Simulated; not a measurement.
# Ga4Se4, r2SCAN: a self-consistent calculation at fixed positions

Program: an electronic-structure code (development build), plane waves with its own PAW datasets. The cell is a known structure type with other elements put in, at an estimated volume, with no exact symmetry. It was generated, and needn't be a real material.

## Input

Lengths are in Å, energies in eV and positions fractional. Keys for the starting density, mixing and convergence are left out.

```yaml
crystal:
  lattice:
    - [1.90466265, 3.43440075, -0.04240759]
    - [-1.82783277, 3.390043, -0.00622076]
    - [-0.15645726, -0.12138524, 16.13873014]
  atoms:
    - { symbol: Ga, position: [0.316517, 0.355512, 0.171046] }
    - { symbol: Ga, position: [0.654525, 0.65157, 0.666009] }
    - { symbol: Ga, position: [0.339075, 0.331685, 0.32892] }
    - { symbol: Ga, position: [0.656553, 0.656583, 0.828591] }
    - { symbol: Se, position: [0.339811, 0.349281, 0.596154] }
    - { symbol: Se, position: [0.650258, 0.677848, 0.098327] }
    - { symbol: Se, position: [0.306796, 0.350928, 0.895909] }
    - { symbol: Se, position: [0.693793, 0.654872, 0.401943] }
kpoints:
  mp_grid: { grid: [5, 6, 2], shift: [0.5, 0.0, 0.0] }
magnetization:
  spin_polarized: false
scf:
  occupations: { method: fermi_dirac }
  lower_state_search: "off"
hamiltonian:
  pseudopotentials: { kind: paw }
  xc: r2scan
basis:
  ecutwfc: 500
```

## Result

- Free energy: -37078.7116 eV per cell, -4634.8389 eV per atom (its zero depends on the PAW datasets)
- Energy extrapolated to zero smearing: -37078.7114 eV per cell
- Valence electrons: 116
- k-points at the start of the run: 32
- Spin: not polarised

Electrons near each atom are the smooth valence density's integral over a sphere (radii in Å: Ga 1.40, Se 1.40). The spheres may overlap, only waves up to 11 Å⁻¹ are summed, and the values aren't ionic charges.

| Atom | Electrons |
|---|---|
| Ga 1 | 12.02 |
| Ga 2 | 12.03 |
| Ga 3 | 12.00 |
| Ga 4 | 12.04 |
| Se 5 | 15.08 |
| Se 6 | 15.06 |
| Se 7 | 15.11 |
| Se 8 | 15.06 |

Long-wave Fourier components of the smooth valence density, as the integral over the cell of the density times exp(-iG·r), in electrons:

| h k l | d, Å | Re | Im |
|---|---|---|---|
| 0 0 1 | 16.135 | -0.85 | 0.12 |
| 0 0 2 | 8.068 | -6.78 | 0.00 |
| 0 0 3 | 5.378 | -1.99 | 0.60 |
| 0 0 4 | 4.034 | -57.8 | -2.62 |
| 1 1 0 | 3.411 | -39.7 | -0.12 |
| 1 1 -1 | 3.347 | -7.32 | -4.06 |
| 1 1 1 | 3.328 | 6.32 | 1.13 |
| 1 0 0 | 3.306 | -40.7 | -1.38 |
| 1 0 -1 | 3.254 | 5.01 | -1.11 |
| 0 1 0 | 3.243 | -46.2 | 1.14 |
| 0 0 5 | 3.227 | 1.33 | -2.10 |
| 1 0 1 | 3.223 | -4.25 | -3.43 |
| 0 1 1 | 3.185 | -4.01 | -0.23 |
| 0 1 -1 | 3.173 | 6.00 | 2.62 |

This state isn't known to be the ground state.
